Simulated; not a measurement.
# Sc6Cl4Si6, PBE: a self-consistent calculation at fixed positions

Program: an electronic-structure code (development build), plane waves with its own PAW datasets. The cell is a slab in vacuum. It was generated, and needn't be a real material.

## Input

Lengths are in Å, energies in eV and positions fractional. Keys for the starting density, mixing and convergence are left out.

```yaml
crystal:
  lattice:
    - [4.154703, 0.0, 0.0]
    - [-0.188822, -9.79306, 0.0]
    - [0.0, 0.0, 15.308744]
  atoms:
    - { symbol: Sc, position: [0.141139, 0.51352, 0.25288] }
    - { symbol: Sc, position: [0.175569, 0.566111, 0.502904] }
    - { symbol: Sc, position: [0.655178, 0.853588, 0.034678] }
    - { symbol: Sc, position: [0.154016, 0.169214, 0.179227] }
    - { symbol: Sc, position: [0.150226, 0.876677, 0.34354] }
    - { symbol: Sc, position: [0.164718, 0.206929, 0.414357] }
    - { symbol: Cl, position: [0.666467, 0.632641, 0.132201] }
    - { symbol: Cl, position: [0.153639, 0.408886, 0.078956] }
    - { symbol: Si, position: [0.648176, 0.014088, 0.452359] }
    - { symbol: Si, position: [0.650948, 0.084657, 0.298944] }
    - { symbol: Cl, position: [0.160757, 0.890111, 0.166232] }
    - { symbol: Cl, position: [0.646588, 0.130634, 0.061456] }
    - { symbol: Si, position: [0.646708, 0.661403, 0.353164] }
    - { symbol: Si, position: [0.646826, 0.42931, 0.402201] }
    - { symbol: Si, position: [0.658398, 0.778668, 0.478498] }
    - { symbol: Si, position: [0.637596, 0.313049, 0.274] }
kpoints:
  mp_grid: { grid: [4, 2, 1], shift: [0.0, 0.5, 0.0] }
magnetization:
  spin_polarized: false
scf:
  occupations: { method: fermi_dirac }
  lower_state_search: "off"
hamiltonian:
  pseudopotentials: { kind: paw }
  xc: pbe
basis:
  ecutwfc: 420
```

## Result

- Free energy: -20957.8488 eV per cell, -1309.8655 eV per atom (its zero depends on the PAW datasets)
- Energy extrapolated to zero smearing: -20957.7001 eV per cell
- Valence electrons: 118
- k-points at the start of the run: 4
- Spin: not polarised

Electrons near each atom are the smooth valence density's integral over a sphere (radii in Å: Sc 1.40, Cl 1.28, Si 1.40). The spheres may overlap, only waves up to 11 Å⁻¹ are summed, and the values aren't ionic charges.

| Atom | Electrons |
|---|---|
| Sc 1 | 9.31 |
| Sc 2 | 9.32 |
| Sc 3 | 9.20 |
| Sc 4 | 9.37 |
| Sc 5 | 9.40 |
| Sc 6 | 9.39 |
| Cl 7 | 6.19 |
| Cl 8 | 6.16 |
| Si 9 | 3.32 |
| Si 10 | 3.48 |
| Cl 11 | 6.22 |
| Cl 12 | 6.19 |
| Si 13 | 3.46 |
| Si 14 | 3.43 |
| Si 15 | 3.40 |
| Si 16 | 3.56 |

Long-wave Fourier components of the smooth valence density, as its integral over the cell times exp(-iG·r), in electrons:

| h k l | d, Å | Re | Im |
|---|---|---|---|
| 0 0 1 | 15.309 | -5.17 | -67.9 |
| 0 1 0 | 9.793 | 2.03 | 1.61 |
| 0 1 1 | 8.249 | 4.82 | -3.25 |
| 0 1 -1 | 8.249 | 12.4 | 1.98 |
| 0 0 2 | 7.654 | 8.22 | -3.36 |
| 0 1 2 | 6.031 | 1.82 | 8.59 |
| 0 1 -2 | 6.031 | 0.46 | 3.52 |
| 0 0 3 | 5.103 | -5.79 | -21.4 |
| 0 2 0 | 4.896 | 2.60 | -3.40 |
| 0 2 1 | 4.664 | -3.91 | 6.78 |
| 0 2 -1 | 4.664 | -1.32 | 9.72 |
| 0 1 3 | 4.525 | 7.86 | -6.02 |
| 0 1 -3 | 4.525 | 13.2 | 13.1 |
| 1 0 0 | 4.154 | 9.70 | -16.3 |

This state isn't known to be the ground state.
